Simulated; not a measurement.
# Mg2Cd6, PBE: a self-consistent calculation at fixed positions

Program: an electronic-structure code (development build), plane waves with its own PAW datasets. The cell is disordered. It was generated, and needn't be a real material.

## Input

Lengths are in Å, energies in eV and positions fractional. Keys for the starting density, mixing and convergence are left out.

```yaml
crystal:
  lattice:
    - [4.860134, -0.705048, 0.985056]
    - [0.344152, 5.580723, -0.27147]
    - [0.490652, 0.630089, 6.361929]
  atoms:
    - { symbol: Mg, position: [0.183839, 0.556127, 0.068674] }
    - { symbol: Mg, position: [0.717782, 0.494917, 0.603992] }
    - { symbol: Cd, position: [0.222293, 0.717768, 0.632249] }
    - { symbol: Cd, position: [0.664805, 0.696455, 0.168839] }
    - { symbol: Cd, position: [0.043576, 0.184634, 0.843322] }
    - { symbol: Cd, position: [0.850867, 0.993436, 0.440197] }
    - { symbol: Cd, position: [0.326416, 0.29976, 0.406267] }
    - { symbol: Cd, position: [0.518489, 0.99049, 0.864603] }
kpoints:
  mp_grid: { grid: [4, 3, 3], shift: [0.0, 0.0, 0.5] }
magnetization:
  spin_polarized: false
scf:
  occupations: { method: fermi_dirac }
  lower_state_search: "off"
hamiltonian:
  pseudopotentials: { kind: paw }
  xc: pbe
basis:
  ecutwfc: 420
```

## Result

- Free energy: -53373.0177 eV per cell, -6671.6272 eV per atom (its zero depends on the PAW datasets)
- Energy extrapolated to zero smearing: -53372.9773 eV per cell
- Valence electrons: 140
- k-points at the start of the run: 19
- Spin: not polarised

Electrons near each atom are the smooth valence density's integral over a sphere (radii in Å: Mg 1.40, Cd 1.40). The spheres may overlap, only waves up to 11 Å⁻¹ are summed, and the values aren't ionic charges.

| Atom | Electrons |
|---|---|
| Mg 1 | 9.03 |
| Mg 2 | 8.96 |
| Cd 3 | 18.87 |
| Cd 4 | 18.89 |
| Cd 5 | 18.85 |
| Cd 6 | 18.82 |
| Cd 7 | 18.87 |
| Cd 8 | 18.90 |

Long-wave Fourier components of the smooth valence density, as its integral over the cell times exp(-iG·r), in electrons:

| h k l | d, Å | Re | Im |
|---|---|---|---|
| 0 0 1 | 6.179 | -12.1 | 11.2 |
| 0 1 0 | 5.557 | 10.4 | 5.48 |
| 1 0 0 | 4.814 | -2.28 | -5.52 |
| 1 0 1 | 4.397 | 8.81 | 11.7 |
| 0 1 1 | 4.308 | 8.73 | 19.0 |
| 0 1 -1 | 3.975 | -3.71 | -10.4 |
| 1 -1 0 | 3.850 | 15.1 | 25.6 |
| 1 -1 1 | 3.519 | -13.6 | -24.0 |
| 1 1 0 | 3.459 | -9.27 | 3.28 |
| 1 0 -1 | 3.391 | -18.9 | -5.03 |
| 1 1 1 | 3.381 | -7.58 | -11.0 |
| 0 0 2 | 3.089 | 6.29 | 10.5 |
| 1 -1 -1 | 3.063 | -13.4 | 43.1 |
| 1 0 2 | 2.979 | 8.84 | -1.51 |

This state isn't known to be the ground state.
